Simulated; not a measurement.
# TlRe, PBE with spin-orbit coupling: a self-consistent calculation at fixed positions

Program: an electronic-structure code (development build), plane waves with its own PAW datasets. The cell is a known structure type with other elements put in, at an estimated volume. It was generated, and needn't be a real material.

## Input

Lengths are in Å, energies in eV and positions fractional. Keys for the starting density, mixing and convergence are left out.

```yaml
crystal:
  lattice:
    - [3.50698581, 0.0, 0.0]
    - [0.0, 3.50698581, 0.0]
    - [0.0, 0.0, 3.50698581]
  atoms:
    - { symbol: Tl, position: [0.0, 0.0, 0.0] }
    - { symbol: Re, position: [0.5, 0.5, 0.5], spin: 2, spin_axis: [0.0, 0.0, 1.0] }
kpoints:
  mp_grid: { grid: [5, 5, 5], shift: [0.5, 0.5, 0.5] }
magnetization:
  noncollinear: true
  spin_orbit: true
scf:
  occupations: { method: gaussian, width: 0.035 }
hamiltonian:
  pseudopotentials: { kind: paw_fr }
  xc: pbe
basis:
  ecutwfc: 420
```

## Result

- Free energy: -22371.7056 eV per cell, -11185.8528 eV per atom (its zero depends on the PAW datasets)
- Energy extrapolated to zero smearing: -22371.7047 eV per cell
- Valence electrons: 28
- k-points at the start of the run: 18
- Spin: spinor wavefunctions
- Total spin moment of the cell: about (0.0, 0.0, 1.1) μB

Electrons near each atom are the smooth valence density's integral over a sphere (radii in Å: Tl 1.40, Re 1.40). The spheres may overlap, only waves up to 11 Å⁻¹ are summed, and the values aren't ionic charges. The spin moments are the program's own, under a smooth weight round each atom that overlaps its neighbours', so an atom can show some of a neighbour's spin and they needn't add up to the total.

| Atom | Electrons | Spin moment (x, y, z), μB |
|---|---|---|
| Tl 1 | 11.40 | 0.00, 0.00, 0.02 |
| Re 2 | 13.18 | 0.00, 0.00, 0.80 |

Long-wave Fourier components of the smooth valence density, as its integral over the cell times exp(-iG·r), in electrons:

| h k l | d, Å | Re | Im |
|---|---|---|---|
| 0 0 1 | 3.507 | -1.45 | 0.00 |
| 0 1 0 | 3.507 | -1.45 | 0.00 |
| 1 0 0 | 3.507 | -1.45 | 0.00 |
| 0 1 1 | 2.480 | 11.9 | 0.00 |
| 0 1 -1 | 2.480 | 11.9 | 0.00 |
| 1 0 1 | 2.480 | 11.9 | 0.00 |
| 1 0 -1 | 2.480 | 11.9 | 0.00 |
| 1 1 0 | 2.480 | 11.8 | 0.00 |
| 1 -1 0 | 2.480 | 11.8 | 0.00 |
| 1 1 1 | 2.025 | -0.79 | 0.00 |
| 1 1 -1 | 2.025 | -0.79 | 0.00 |
| 1 -1 1 | 2.025 | -0.79 | 0.00 |
| 1 -1 -1 | 2.025 | -0.79 | 0.00 |
| 0 0 2 | 1.754 | 6.38 | 0.00 |

This state isn't known to be the ground state.
